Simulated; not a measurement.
# Co2N4H4, PBE: a self-consistent calculation at fixed positions

Program: an electronic-structure code (development build), plane waves with its own PAW datasets. The cell is a known structure type with other elements put in, at an estimated volume. It was generated, and needn't be a real material.

## Input

Lengths are in Å, energies in eV and positions fractional. Keys for the starting density, mixing and convergence are left out.

```yaml
crystal:
  lattice:
    - [4.94653348, 0.0, 0.0]
    - [0.0, 4.38707532, 0.0]
    - [0.0, 0.0, 3.00646371]
  atoms:
    - { symbol: Co, position: [0.0, 0.0, 0.0], spin: 3.0 }
    - { symbol: Co, position: [0.5, 0.5, 0.5], spin: 3.0 }
    - { symbol: "N", position: [0.353, 0.243, 0.0] }
    - { symbol: "N", position: [0.647, 0.757, 0.0] }
    - { symbol: "N", position: [0.853, 0.257, 0.5] }
    - { symbol: "N", position: [0.147, 0.743, 0.5] }
    - { symbol: H, position: [0.5219, 0.0415, 0.0] }
    - { symbol: H, position: [0.4781, 0.9585, 0.0] }
    - { symbol: H, position: [0.0219, 0.4585, 0.5] }
    - { symbol: H, position: [0.9781, 0.5415, 0.5] }
kpoints:
  mp_grid: { grid: [4, 4, 6], shift: [0.5, 0.5, 0.0] }
magnetization:
  spin_polarized: true
scf:
  occupations: { method: fermi_dirac }
hamiltonian:
  pseudopotentials: { kind: paw }
  xc: pbe
basis:
  ecutwfc: 420
```

## Result

- Free energy: -11831.9556 eV per cell, -1183.1956 eV per atom (its zero depends on the PAW datasets)
- Energy extrapolated to zero smearing: -11831.8715 eV per cell
- Valence electrons: 58
- k-points at the start of the run: 16
- Spin: collinear
- Total spin moment of the cell: about 1.6 μB

Electrons near each atom are the smooth valence density's integral over a sphere (radii in Å: Co 1.39, N 1.02, H 0.66). The spheres may overlap, only waves up to 11 Å⁻¹ are summed, and the values aren't ionic charges. The spin moments are the program's own, from other spheres that don't overlap.

| Atom | Electrons | Spin moment, μB |
|---|---|---|
| Co 1 | 17.30 | 0.48 |
| Co 2 | 17.30 | 0.48 |
| N 3 | 4.86 | 0.06 |
| N 4 | 4.86 | 0.06 |
| N 5 | 4.86 | 0.06 |
| N 6 | 4.86 | 0.06 |
| H 7 | 1.29 | 0.00 |
| H 8 | 1.29 | 0.00 |
| H 9 | 1.29 | 0.00 |
| H 10 | 1.29 | 0.00 |

Long-wave Fourier components of the smooth valence density, as its integral over the cell times exp(-iG·r), in electrons:

| h k l | d, Å | Re | Im |
|---|---|---|---|
| 1 1 0 | 3.282 | 23.2 | 0.00 |
| 1 -1 0 | 3.282 | 23.2 | 0.00 |
| 1 0 1 | 2.569 | 13.8 | 0.00 |
| 1 0 -1 | 2.569 | 13.8 | 0.00 |
| 0 1 1 | 2.480 | 24.9 | 0.00 |
| 0 1 -1 | 2.480 | 24.9 | 0.00 |
| 2 0 0 | 2.473 | 21.3 | 0.00 |
| 1 1 1 | 2.217 | -7.53 | 0.00 |
| 1 1 -1 | 2.217 | -7.53 | 0.00 |
| 1 -1 1 | 2.217 | 7.53 | 0.00 |
| 1 -1 -1 | 2.217 | 7.53 | 0.00 |
| 0 2 0 | 2.193 | 12.6 | 0.00 |
| 2 1 0 | 2.155 | 8.75 | 0.00 |
| 2 -1 0 | 2.155 | -8.75 | 0.00 |

This state isn't known to be the ground state.
